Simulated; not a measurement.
# Zn2V4O8, a composed functional: a self-consistent calculation at fixed positions

Program: an electronic-structure code (development build), plane waves with its own PAW datasets. The cell is strained, with displaced atoms. It was generated, and needn't be a real material.

## Input

Lengths are in Å, energies in eV and positions fractional. Keys for the starting density, mixing and convergence are left out.

```yaml
crystal:
  lattice:
    - [0.005583, 4.357455, 4.311019]
    - [4.341786, 0.004561, 4.312041]
    - [4.328411, 4.345102, 0.017936]
  atoms:
    - { symbol: Zn, position: [0.996578, 0.995402, 0.000835] }
    - { symbol: Zn, position: [0.250985, 0.251334, 0.246636] }
    - { symbol: V, position: [0.627434, 0.62109, 0.620844] }
    - { symbol: V, position: [0.128564, 0.619534, 0.626329] }
    - { symbol: V, position: [0.62727, 0.615267, 0.123511] }
    - { symbol: V, position: [0.623285, 0.12716, 0.61918] }
    - { symbol: O, position: [0.379708, 0.383322, 0.388499] }
    - { symbol: O, position: [0.406221, 0.863532, 0.862146] }
    - { symbol: O, position: [0.381692, 0.393737, 0.842476] }
    - { symbol: O, position: [0.858421, 0.409756, 0.863378] }
    - { symbol: O, position: [0.8443, 0.388236, 0.38535] }
    - { symbol: O, position: [0.867152, 0.871901, 0.860486] }
    - { symbol: O, position: [0.388727, 0.849219, 0.384619] }
    - { symbol: O, position: [0.859001, 0.873129, 0.3971] }
kpoints:
  mp_grid: { grid: [4, 4, 4], shift: [0.0, 0.5, 0.5] }
magnetization:
  spin_polarized: false
scf:
  occupations: { method: fermi_dirac }
  lower_state_search: "off"
hamiltonian:
  pseudopotentials: { kind: paw }
  xc:
    exchange: { pbe: { weight: 1.0, kappa: 0.921, mu: 0.2117 } }
    correlation: lyp
basis:
  ecutwfc: 420
```

## Result

- Free energy: -22833.3406 eV per cell, -1630.9529 eV per atom (its zero depends on the PAW datasets)
- Energy extrapolated to zero smearing: -22833.0780 eV per cell
- Valence electrons: 124
- k-points at the start of the run: 32
- Spin: not polarised

Electrons near each atom are the smooth valence density's integral over a sphere (radii in Å: Zn 1.40, V 1.40, O 0.95). The spheres may overlap, only waves up to 11 Å⁻¹ are summed, and the values aren't ionic charges.

| Atom | Electrons |
|---|---|
| Zn 1 | 11.57 |
| Zn 2 | 11.54 |
| V 3 | 12.52 |
| V 4 | 12.41 |
| V 5 | 12.41 |
| V 6 | 12.43 |
| O 7 | 5.71 |
| O 8 | 5.69 |
| O 9 | 5.71 |
| O 10 | 5.71 |
| O 11 | 5.71 |
| O 12 | 5.68 |
| O 13 | 5.68 |
| O 14 | 5.69 |

Long-wave Fourier components of the smooth valence density, as the integral over the cell of the density times exp(-iG·r), in electrons:

| h k l | d, Å | Re | Im |
|---|---|---|---|
| 1 1 1 | 5.008 | -6.60 | -6.91 |
| 0 1 0 | 5.001 | -8.66 | 7.07 |
| 1 0 0 | 5.000 | -8.06 | 8.11 |
| 0 0 1 | 4.981 | -8.09 | 7.47 |
| 1 0 1 | 4.349 | 1.38 | -0.03 |
| 0 1 1 | 4.332 | -0.50 | 0.06 |
| 1 1 0 | 4.303 | 0.51 | 0.64 |
| 1 -1 0 | 3.072 | 17.6 | -0.11 |
| 1 1 2 | 3.067 | 17.4 | -0.30 |
| 2 1 1 | 3.065 | 17.3 | 1.55 |
| 1 2 1 | 3.059 | 17.2 | 1.35 |
| 0 1 -1 | 3.053 | 17.4 | 1.15 |
| 1 0 -1 | 3.046 | 17.4 | -0.05 |
| 2 0 1 | 2.622 | 17.4 | 17.9 |

This state isn't known to be the ground state.
